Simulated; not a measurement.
# SrSnHGa, r2SCAN: a self-consistent calculation at fixed positions

Program: an electronic-structure code (development build), plane waves with its own PAW datasets. The cell is strained, with displaced atoms. It was generated, and needn't be a real material.

## Input

Lengths are in Å, energies in eV and positions fractional. Keys for the starting density, mixing and convergence are left out.

```yaml
crystal:
  lattice:
    - [4.486912, 0.024519, 0.007894]
    - [-2.222222, 3.930683, -0.003265]
    - [0.009141, 0.000912, 5.246415]
  atoms:
    - { symbol: Sr, position: [0.999618, 0.998806, 0.99848] }
    - { symbol: Sn, position: [0.336768, 0.672942, 0.456855] }
    - { symbol: H, position: [0.659398, 0.322582, 0.934773] }
    - { symbol: Ga, position: [0.666304, 0.333773, 0.601936] }
kpoints:
  mp_grid: { grid: [5, 5, 4], shift: [0.5, 0.5, 0.0] }
magnetization:
  spin_polarized: false
scf:
  occupations: { method: cold, width: 0.1033 }
  lower_state_search: "off"
hamiltonian:
  pseudopotentials: { kind: paw }
  xc: r2scan
basis:
  ecutwfc: 500
```

## Result

- Free energy: -13402.1833 eV per cell, -3350.5458 eV per atom (its zero depends on the PAW datasets)
- Energy extrapolated to zero smearing: -13402.1833 eV per cell
- Valence electrons: 38
- k-points at the start of the run: 51
- Spin: not polarised

Electrons near each atom are the smooth valence density's integral over a sphere (radii in Å: Sr 1.40, Sn 1.40, H 0.66, Ga 1.40). The spheres may overlap, only waves up to 11 Å⁻¹ are summed, and the values aren't ionic charges.

| Atom | Electrons |
|---|---|
| Sr 1 | 7.97 |
| Sn 2 | 12.34 |
| H 3 | 0.67 |
| Ga 4 | 12.08 |

Long-wave Fourier components of the smooth valence density, as its integral over the cell times exp(-iG·r), in electrons:

| h k l | d, Å | Re | Im |
|---|---|---|---|
| 0 0 1 | 5.246 | -12.0 | 4.11 |
| 0 1 0 | 3.943 | -4.29 | -0.74 |
| 1 0 0 | 3.918 | -4.90 | 1.07 |
| 1 -1 0 | 3.882 | -4.77 | -1.13 |
| 0 1 1 | 3.152 | 19.3 | -3.16 |
| 0 1 -1 | 3.151 | 4.99 | 0.43 |
| 1 0 1 | 3.144 | 5.41 | -0.58 |
| 1 0 -1 | 3.134 | 19.4 | 2.80 |
| 1 -1 1 | 3.125 | 19.4 | -2.76 |
| 1 -1 -1 | 3.116 | 5.27 | 0.56 |
| 0 0 2 | 2.623 | 12.8 | -3.85 |
| 1 1 0 | 2.279 | 17.3 | -0.28 |
| 1 -2 0 | 2.257 | 17.2 | 0.32 |
| 2 -1 0 | 2.243 | 17.1 | 0.04 |

This state isn't known to be the ground state.
